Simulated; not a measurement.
# Tl3Se3AsSb, a composed functional: a self-consistent calculation at fixed positions

Program: an electronic-structure code (development build), plane waves with its own PAW datasets. The cell is a crystal's, with a point defect. It was generated, and needn't be a real material.

## Input

Lengths are in Å, energies in eV and positions fractional. Keys for the starting density, mixing and convergence are left out.

```yaml
crystal:
  lattice:
    - [5.142142, 3.030085, 2.56597]
    - [-5.137913, 3.176567, 2.380647]
    - [0.128971, -6.296061, 2.581025]
  atoms:
    - { symbol: Tl, position: [0.213256, 0.202135, 0.596616] }
    - { symbol: Tl, position: [0.576423, 0.211987, 0.192925] }
    - { symbol: Tl, position: [0.194114, 0.58067, 0.208054] }
    - { symbol: Se, position: [0.660497, 0.651289, 0.063964] }
    - { symbol: Se, position: [0.019401, 0.644013, 0.6368] }
    - { symbol: Se, position: [0.649886, 0.02827, 0.642901] }
    - { symbol: As, position: [0.735077, 0.744156, 0.737678] }
    - { symbol: Sb, position: [0.977591, 0.104955, 0.109267] }
kpoints:
  mp_grid: { grid: [2, 2, 2], shift: [0, 0, 0] }
magnetization:
  spin_polarized: false
scf:
  occupations: { method: fermi_dirac }
hamiltonian:
  pseudopotentials: { kind: paw }
  xc:
    exchange: pbe
    correlation: pbe
    exx: { coeff: 0.414, omega: 0.178 }
basis:
  ecutwfc: 420
```

## Result

The hybrid ran on the mesh above. Its free energy and density were then corrected to a 3×3×3 mesh, by adding the change that a PBE run showed between the two meshes.

- Free energy: -62112.7430 eV per cell, -7764.0929 eV per atom (its zero depends on the PAW datasets)
- Valence electrons: 117
- k-points at the start of the run: 8
- Spin: not polarised

Electrons near each atom are the smooth valence density's integral over a sphere (radii in Å: Tl 1.40, Se 1.40, As 1.40, Sb 1.40). The spheres may overlap, only waves up to 11 Å⁻¹ are summed, and the values aren't ionic charges.

| Atom | Electrons |
|---|---|
| Tl 1 | 11.14 |
| Tl 2 | 11.16 |
| Tl 3 | 11.17 |
| Se 4 | 14.84 |
| Se 5 | 15.01 |
| Se 6 | 15.01 |
| As 7 | 14.25 |
| Sb 8 | 13.10 |

Long-wave Fourier components of the smooth valence density, as its integral over the cell times exp(-iG·r), in electrons:

| h k l | d, Å | Re | Im |
|---|---|---|---|
| 0 0 1 | 5.938 | 1.50 | 7.30 |
| 1 0 0 | 5.806 | 6.11 | 21.3 |
| 0 1 0 | 5.686 | 2.79 | 10.4 |
| 0 1 -1 | 5.413 | 11.6 | -5.05 |
| 1 0 -1 | 5.284 | 8.10 | 8.04 |
| 1 -1 0 | 5.136 | 10.8 | 6.68 |
| 1 -1 1 | 3.974 | 20.7 | 9.96 |
| 1 1 -1 | 3.945 | 23.4 | 12.2 |
| 1 -1 -1 | 3.801 | 13.3 | 0.73 |
| 1 0 1 | 3.530 | -16.7 | 13.9 |
| 1 1 0 | 3.465 | -21.7 | 14.9 |
| 0 1 1 | 3.441 | -21.3 | 10.1 |
| 0 1 -2 | 3.261 | 0.98 | 0.42 |
| 1 0 -2 | 3.183 | -7.58 | 3.53 |

This state isn't known to be the ground state.
